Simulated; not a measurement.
# Nd2B2, r2SCAN +U: a self-consistent calculation at fixed positions

Program: an electronic-structure code (development build), plane waves with its own PAW datasets. The cell is a known structure type with other elements put in, at an estimated volume. It was generated, and needn't be a real material.

## Input

Lengths are in Å, energies in eV and positions fractional. Keys for the starting density, mixing and convergence are left out.

```yaml
crystal:
  lattice:
    - [1.67712144, 2.90485849, 0.0]
    - [-1.67712144, 2.90485849, 0.0]
    - [0.0, 0.0, 6.53614743]
  atoms:
    - { symbol: Nd, position: [0.0, 0.0, 0.0] }
    - { symbol: Nd, position: [0.0, 0.0, 0.5] }
    - { symbol: B, position: [0.6667, 0.6666, 0.25] }
    - { symbol: B, position: [0.6667, 0.6666, 0.75] }
kpoints:
  mp_grid: { grid: [6, 6, 3], shift: [0.0, 0.0, 0.5] }
magnetization:
  spin_polarized: true
scf:
  occupations: { method: fermi_dirac }
hamiltonian:
  pseudopotentials: { kind: paw }
  xc: r2scan
  hubbard:
    projectors: all-electron-ortho-atomic
    sites: [{ species: Nd, l: f, u_eff: 4.1 }]
basis:
  ecutwfc: 500
```

## Result

- Free energy: -14999.1940 eV per cell, -3749.7985 eV per atom (its zero depends on the PAW datasets)
- Energy extrapolated to zero smearing: -14999.1370 eV per cell
- Valence electrons: 34
- k-points at the start of the run: 56 (the crystal's symmetry wasn't imposed)
- Spin: collinear
- Total spin moment of the cell: about 7.1 μB

Electrons near each atom are the smooth valence density's integral over a sphere (radii in Å: Nd 1.40, B 1.15). The spheres may overlap, only waves up to 11 Å⁻¹ are summed, and the values aren't ionic charges. The spin moments are the program's own, from other spheres that don't overlap.

| Atom | Electrons | Spin moment, μB |
|---|---|---|
| Nd 1 | 11.92 | 3.02 |
| Nd 2 | 11.92 | 3.02 |
| B 3 | 2.77 | 0.22 |
| B 4 | 2.77 | 0.19 |

Long-wave Fourier components of the smooth valence density, as its integral over the cell times exp(-iG·r), in electrons:

| h k l | d, Å | Re | Im |
|---|---|---|---|
| 0 0 2 | 3.268 | 11.3 | 0.00 |
| 0 1 0 | 2.905 | 11.2 | 2.52 |
| 1 0 0 | 2.905 | 11.2 | 2.52 |
| 1 1 0 | 2.905 | 11.2 | -2.52 |
| 0 1 2 | 2.171 | 8.23 | -0.90 |
| 0 1 -2 | 2.171 | 8.23 | -0.90 |
| 1 0 2 | 2.171 | 8.23 | -0.90 |
| 1 0 -2 | 2.171 | 8.23 | -0.90 |
| 1 1 2 | 2.171 | 8.23 | 0.90 |
| 1 1 -2 | 2.171 | 8.23 | 0.90 |
| 1 -1 0 | 1.677 | 3.79 | 0.00 |
| 1 2 0 | 1.677 | 3.79 | 0.00 |
| 2 1 0 | 1.677 | 3.79 | 0.00 |
| 0 0 4 | 1.634 | 3.05 | 0.00 |

This state isn't known to be the ground state. An open f shell has many self-consistent states, and a run often ends in a higher one.
